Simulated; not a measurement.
# Cs2Gd2Mn2Se6S, r2SCAN: a self-consistent calculation at fixed positions

Program: an electronic-structure code (development build), plane waves with its own PAW datasets. The cell is a crystal's, with a point defect. It was generated, and needn't be a real material.

## Input

Lengths are in Å, energies in eV and positions fractional. Keys for the starting density, mixing and convergence are left out.

```yaml
crystal:
  lattice:
    - [4.332037, -0.096716, 0.171276]
    - [2.345967, -8.060546, 0.28508]
    - [-0.4504, 0.281884, -10.875614]
  atoms:
    - { symbol: Cs, position: [0.717998, 0.542997, 0.729914] }
    - { symbol: Cs, position: [0.268751, 0.434066, 0.294512] }
    - { symbol: Gd, position: [0.969305, 0.969691, 0.003341] }
    - { symbol: Gd, position: [0.957747, 0.013423, 0.472442] }
    - { symbol: Mn, position: [0.514481, 0.039993, 0.735558] }
    - { symbol: Mn, position: [0.499154, 0.944827, 0.24651] }
    - { symbol: Se, position: [0.428733, 0.266235, 0.936492] }
    - { symbol: Se, position: [0.577522, 0.752326, 0.453911] }
    - { symbol: Se, position: [0.671389, 0.767442, 0.062651] }
    - { symbol: Se, position: [0.293458, 0.275165, 0.537863] }
    - { symbol: Se, position: [0.130594, 0.83713, 0.770288] }
    - { symbol: Se, position: [0.923562, 0.085903, 0.236257] }
    - { symbol: S, position: [0.239097, 0.627508, 0.960516] }
kpoints:
  mp_grid: { grid: [4, 3, 2], shift: [0.5, 0.5, 0.0] }
magnetization:
  spin_polarized: false
scf:
  occupations: { method: fermi_dirac }
  lower_state_search: standard
hamiltonian:
  pseudopotentials: { kind: paw }
  xc: r2scan
basis:
  ecutwfc: 500
```

## Result

- Free energy: -71637.9213 eV per cell, -5510.6093 eV per atom (its zero depends on the PAW datasets)
- Energy extrapolated to zero smearing: -71637.6671 eV per cell
- Valence electrons: 186
- k-points at the start of the run: 12
- Spin: not polarised

Electrons near each atom are the smooth valence density's integral over a sphere (radii in Å: Cs 1.40, Gd 1.40, Mn 1.40, Se 1.40, S 1.32). The spheres may overlap, only waves up to 11 Å⁻¹ are summed, and the values aren't ionic charges.

| Atom | Electrons |
|---|---|
| Cs 1 | 6.73 |
| Cs 2 | 6.71 |
| Gd 3 | 15.99 |
| Gd 4 | 15.78 |
| Mn 5 | 13.85 |
| Mn 6 | 14.34 |
| Se 7 | 14.88 |
| Se 8 | 14.98 |
| Se 9 | 15.12 |
| Se 10 | 15.01 |
| Se 11 | 15.03 |
| Se 12 | 15.31 |
| S 13 | 5.18 |

Long-wave Fourier components of the smooth valence density, as its integral over the cell times exp(-iG·r), in electrons:

| h k l | d, Å | Re | Im |
|---|---|---|---|
| 0 0 1 | 10.840 | 3.40 | -2.42 |
| 0 1 0 | 7.999 | 60.0 | 11.1 |
| 0 1 -1 | 6.590 | 0.97 | 20.5 |
| 0 1 1 | 6.293 | 4.04 | -1.35 |
| 0 0 2 | 5.420 | 12.2 | 7.98 |
| 0 1 -2 | 4.591 | -12.1 | 0.95 |
| 0 1 2 | 4.390 | -8.99 | -3.82 |
| 1 1 0 | 4.214 | -5.75 | 13.2 |
| 1 0 0 | 4.126 | -12.4 | -1.12 |
| 1 1 -1 | 4.052 | 21.8 | 16.0 |
| 0 2 0 | 3.999 | 1.57 | 11.6 |
| 1 0 -1 | 3.940 | -15.6 | 11.9 |
| 1 1 1 | 3.813 | -5.70 | 16.9 |
| 0 2 -1 | 3.812 | 1.96 | 15.6 |

This state isn't known to be the ground state.
